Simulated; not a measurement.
# Ru4Nd2, PBE: a self-consistent calculation at fixed positions

Program: an electronic-structure code (development build), plane waves with its own PAW datasets. The cell is strained, with displaced atoms. It was generated, and needn't be a real material.

## Input

Lengths are in Å, energies in eV and positions fractional. Keys for the starting density, mixing and convergence are left out.

```yaml
crystal:
  lattice:
    - [0.106241, 3.821311, 3.748438]
    - [3.75324, 0.079376, 3.775303]
    - [3.765447, 3.860383, 0.067169]
  atoms:
    - { symbol: Ru, position: [0.621871, 0.604819, 0.638742] }
    - { symbol: Ru, position: [0.119296, 0.625067, 0.627092] }
    - { symbol: Ru, position: [0.624841, 0.632853, 0.111795] }
    - { symbol: Ru, position: [0.622447, 0.140863, 0.609332] }
    - { symbol: Nd, position: [0.004766, 0.993205, 0.00643] }
    - { symbol: Nd, position: [0.243554, 0.244591, 0.253551] }
kpoints:
  mp_grid: { grid: [4, 4, 4], shift: [0.0, 0.5, 0.0] }
magnetization:
  spin_polarized: false
scf:
  occupations: { method: fermi_dirac }
  lower_state_search: "off"
hamiltonian:
  pseudopotentials: { kind: paw }
  xc: pbe
basis:
  ecutwfc: 420
```

## Result

- Free energy: -38175.3750 eV per cell, -6362.5625 eV per atom (its zero depends on the PAW datasets)
- Energy extrapolated to zero smearing: -38174.9095 eV per cell
- Valence electrons: 92
- k-points at the start of the run: 32
- Spin: not polarised

Electrons near each atom are the smooth valence density's integral over a sphere (radii in Å: Ru 1.40, Nd 1.40). The spheres may overlap, only waves up to 11 Å⁻¹ are summed, and the values aren't ionic charges.

| Atom | Electrons |
|---|---|
| Ru 1 | 15.31 |
| Ru 2 | 15.35 |
| Ru 3 | 15.33 |
| Ru 4 | 15.34 |
| Nd 5 | 11.74 |
| Nd 6 | 11.74 |

Long-wave Fourier components of the smooth valence density, as its integral over the cell times exp(-iG·r), in electrons:

| h k l | d, Å | Re | Im |
|---|---|---|---|
| 1 1 1 | 4.421 | -8.56 | -8.55 |
| 0 0 1 | 4.316 | -7.57 | 8.44 |
| 0 1 0 | 4.299 | -9.31 | 6.95 |
| 1 0 0 | 4.256 | -7.75 | 7.83 |
| 1 0 1 | 3.800 | -0.71 | -0.71 |
| 1 1 0 | 3.727 | 1.70 | -0.44 |
| 0 1 1 | 3.704 | -0.06 | -0.08 |
| 1 1 2 | 2.695 | 11.1 | 0.04 |
| 2 1 1 | 2.674 | 11.0 | -0.43 |
| 1 2 1 | 2.661 | 11.0 | -0.24 |
| 0 1 -1 | 2.647 | 10.8 | 5.50 |
| 1 -1 0 | 2.612 | 10.5 | -2.12 |
| 1 0 -1 | 2.595 | 10.4 | 0.86 |
| 2 1 2 | 2.314 | 14.9 | -14.8 |

This state isn't known to be the ground state.
